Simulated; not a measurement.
# ErSnPd2, PBE: a self-consistent calculation at fixed positions

Program: an electronic-structure code (development build), plane waves with its own PAW datasets. The cell matches entry 1524550 of the Crystallography Open Database, at 1.036 times its volume per atom.

## Input

Lengths are in Å, energies in eV and positions fractional. Keys for the starting density, mixing and convergence are left out.

```yaml
crystal:
  lattice:
    - [0.0, 3.382185, 3.382185]
    - [3.382185, 0.0, 3.382185]
    - [3.382185, 3.382185, 0.0]
  atoms:
    - { symbol: Er, position: [0.0, 0.0, 0.0] }
    - { symbol: Sn, position: [0.5, 0.5, 0.5] }
    - { symbol: Pd, position: [0.25, 0.25, 0.25] }
    - { symbol: Pd, position: [0.75, 0.75, 0.75] }
kpoints:
  mp_grid: { grid: [5, 5, 5], shift: [0.0, 0.0, 0.0] }
magnetization:
  spin_polarized: false
scf:
  occupations: { method: fermi_dirac }
  lower_state_search: "off"
hamiltonian:
  pseudopotentials: { kind: paw }
  xc: pbe
basis:
  ecutwfc: 420
```

## Result

- Free energy: -32059.0633 eV per cell, -8014.7658 eV per atom (its zero depends on the PAW datasets)
- Energy extrapolated to zero smearing: -32058.7518 eV per cell
- Valence electrons: 72
- k-points at the start of the run: 10
- Spin: not polarised

Electrons near each atom are the smooth valence density's integral over a sphere (radii in Å: Er 1.40, Sn 1.40, Pd 1.40). The spheres may overlap, only waves up to 11 Å⁻¹ are summed, and the values aren't ionic charges.

| Atom | Electrons |
|---|---|
| Er 1 | 20.11 |
| Sn 2 | 12.28 |
| Pd 3 | 17.28 |
| Pd 4 | 17.28 |

Long-wave Fourier components of the smooth valence density, as its integral over the cell times exp(-iG·r), in electrons:

| h k l | d, Å | Re | Im |
|---|---|---|---|
| 0 0 1 | 3.905 | 6.92 | 0.00 |
| 0 1 0 | 3.905 | 6.92 | 0.00 |
| 1 0 0 | 3.905 | 6.92 | 0.00 |
| 1 1 1 | 3.905 | 6.92 | 0.00 |
| 0 1 1 | 3.382 | -0.87 | 0.00 |
| 1 0 1 | 3.382 | -0.87 | 0.00 |
| 1 1 0 | 3.382 | -0.87 | 0.00 |
| 0 1 -1 | 2.392 | 37.5 | 0.00 |
| 1 0 -1 | 2.392 | 37.5 | 0.00 |
| 1 1 2 | 2.392 | 37.5 | 0.00 |
| 1 2 1 | 2.392 | 37.5 | 0.00 |
| 1 -1 0 | 2.392 | 37.5 | 0.00 |
| 2 1 1 | 2.392 | 37.5 | 0.00 |
| 0 1 2 | 2.039 | 5.14 | 0.00 |

This state isn't known to be the ground state.
